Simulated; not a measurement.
# Be4C2H2S2Zr2, PBE: a self-consistent calculation at fixed positions

Program: an electronic-structure code (development build), plane waves with its own PAW datasets. The cell is a stack of two films. It was generated, and needn't be a real material.

## Input

Lengths are in Å, energies in eV and positions fractional. Keys for the starting density, mixing and convergence are left out.

```yaml
crystal:
  lattice:
    - [3.827497, 0.016687, 0.00814]
    - [0.013918, 3.177493, 0.000401]
    - [0.023774, 0.001405, 11.282813]
  atoms:
    - { symbol: Be, position: [0.677129, 0.479731, 0.07431] }
    - { symbol: Be, position: [0.249406, 0.032859, 0.21464] }
    - { symbol: Be, position: [0.273343, 0.489388, 0.094627] }
    - { symbol: Be, position: [0.677646, 0.946916, 0.226475] }
    - { symbol: C, position: [0.440284, 0.890226, 0.074621] }
    - { symbol: C, position: [0.972516, 0.428584, 0.236757] }
    - { symbol: H, position: [0.492536, 0.819638, 0.63563] }
    - { symbol: H, position: [0.992147, 0.277334, 0.642036] }
    - { symbol: S, position: [0.996896, 0.802016, 0.413471] }
    - { symbol: S, position: [0.53716, 0.322888, 0.891003] }
    - { symbol: Zr, position: [0.974496, 0.873166, 0.81859] }
    - { symbol: Zr, position: [0.541943, 0.297992, 0.484249] }
kpoints:
  mp_grid: { grid: [5, 6, 2], shift: [0.0, 0.0, 0.5] }
magnetization:
  spin_polarized: false
scf:
  occupations: { method: fermi_dirac }
  lower_state_search: "off"
hamiltonian:
  pseudopotentials: { kind: paw }
  xc: pbe
total_charge: 1
basis:
  ecutwfc: 420
```

## Result

- Free energy: -11080.9962 eV per cell, -923.4164 eV per atom (its zero depends on the PAW datasets)
- Energy extrapolated to zero smearing: -11080.9351 eV per cell
- Valence electrons: 53
- k-points at the start of the run: 30
- Spin: not polarised

Electrons near each atom are the smooth valence density's integral over a sphere (radii in Å: Be 1.31, C 1.06, H 0.66, S 1.32, Zr 1.40). The spheres may overlap, only waves up to 11 Å⁻¹ are summed, and the values aren't ionic charges.

| Atom | Electrons |
|---|---|
| Be 1 | 3.08 |
| Be 2 | 3.17 |
| Be 3 | 3.58 |
| Be 4 | 2.59 |
| C 5 | 4.13 |
| C 6 | 3.75 |
| H 7 | 0.57 |
| H 8 | 0.55 |
| S 9 | 5.49 |
| S 10 | 5.58 |
| Zr 11 | 9.92 |
| Zr 12 | 9.89 |

Long-wave Fourier components of the smooth valence density, as its integral over the cell times exp(-iG·r), in electrons:

| h k l | d, Å | Re | Im |
|---|---|---|---|
| 0 0 1 | 11.283 | -0.61 | 0.19 |
| 0 0 2 | 5.641 | 3.29 | 9.09 |
| 1 0 0 | 3.827 | -0.66 | 3.33 |
| 0 0 3 | 3.761 | -15.6 | -4.11 |
| 1 0 1 | 3.629 | -0.08 | 0.43 |
| 1 0 -1 | 3.620 | 3.18 | -4.10 |
| 0 1 0 | 3.177 | 2.03 | -0.91 |
| 1 0 2 | 3.174 | -15.9 | 5.55 |
| 1 0 -2 | 3.161 | -10.0 | -4.94 |
| 0 1 1 | 3.059 | 0.55 | 8.24 |
| 0 1 -1 | 3.058 | 4.14 | 1.06 |
| 0 0 4 | 2.821 | 1.02 | -1.64 |
| 0 1 2 | 2.769 | -2.79 | -3.34 |
| 0 1 -2 | 2.768 | -1.42 | -6.19 |

This state isn't known to be the ground state.
